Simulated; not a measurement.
# SmPd2Ge2, PBE +U: a self-consistent calculation at fixed positions

Program: an electronic-structure code (development build), plane waves with its own PAW datasets. The cell is a known structure type with other elements put in, at an estimated volume. It was generated, and needn't be a real material.

## Input

Lengths are in Å, energies in eV and positions fractional. Keys for the starting density, mixing and convergence are left out.

```yaml
crystal:
  lattice:
    - [0.0, 4.30101358, 0.0]
    - [4.30101358, 0.0, 0.0]
    - [2.15050679, 2.15050679, -5.05907259]
  atoms:
    - { symbol: Sm, position: [0.0, 0.0, 0.0] }
    - { symbol: Pd, position: [0.75, 0.25, 0.5] }
    - { symbol: Pd, position: [0.25, 0.75, 0.5] }
    - { symbol: Ge, position: [0.375, 0.375, 0.25] }
    - { symbol: Ge, position: [0.625, 0.625, 0.75] }
kpoints:
  mp_grid: { grid: [5, 5, 4], shift: [0.0, 0.0, 0.5] }
magnetization:
  spin_polarized: true
scf:
  occupations: { method: methfessel_paxton, width: 0.0407 }
hamiltonian:
  pseudopotentials: { kind: paw }
  xc: pbe
  hubbard:
    projectors: all-electron-ortho-atomic
    sites: [{ species: Sm, l: f, u_eff: 2.53 }]
basis:
  ecutwfc: 420
```

## Result

- Free energy: -30783.4416 eV per cell, -6156.6883 eV per atom (its zero depends on the PAW datasets)
- Energy extrapolated to zero smearing: -30783.4416 eV per cell
- Valence electrons: 80
- k-points at the start of the run: 50 (the crystal's symmetry wasn't imposed)
- Spin: collinear
- Total spin moment of the cell: about 5.9 μB

Electrons near each atom are the smooth valence density's integral over a sphere (radii in Å: Sm 1.40, Pd 1.40, Ge 1.40). The spheres may overlap, only waves up to 11 Å⁻¹ are summed, and the values aren't ionic charges. The spin moments are the program's own, from other spheres that don't overlap.

| Atom | Electrons | Spin moment, μB |
|---|---|---|
| Sm 1 | 13.73 | 5.67 |
| Pd 2 | 17.50 | 0.03 |
| Pd 3 | 17.50 | 0.03 |
| Ge 4 | 13.24 | 0.00 |
| Ge 5 | 13.24 | 0.00 |

Eigenvalues of the Hubbard occupation matrices (spin up; spin down):

- Sm 1 4f: 0.01 0.70 0.98 0.98 0.99 0.99 1.00; 0.00 0.00 0.00 0.00 0.00 0.00 0.00

Long-wave Fourier components of the smooth valence density, as its integral over the cell times exp(-iG·r), in electrons:

| h k l | d, Å | Re | Im |
|---|---|---|---|
| 0 0 1 | 5.059 | -18.1 | 0.00 |
| 0 1 0 | 3.958 | -4.77 | 0.00 |
| 0 1 1 | 3.958 | -4.76 | 0.00 |
| 1 0 0 | 3.958 | -4.76 | 0.00 |
| 1 0 1 | 3.958 | -4.76 | 0.00 |
| 1 1 1 | 3.041 | 4.72 | 0.00 |
| 1 -1 0 | 3.041 | 4.72 | 0.00 |
| 0 1 2 | 2.654 | 20.4 | 0.00 |
| 0 1 -1 | 2.654 | 20.4 | 0.00 |
| 1 0 2 | 2.654 | 20.4 | 0.00 |
| 1 0 -1 | 2.654 | 20.4 | 0.00 |
| 1 1 0 | 2.607 | 28.1 | 0.00 |
| 1 1 2 | 2.607 | 28.1 | 0.00 |
| 1 -1 1 | 2.607 | 28.1 | 0.00 |

This state isn't known to be the ground state. An open f shell has many self-consistent states, and a run often ends in a higher one.
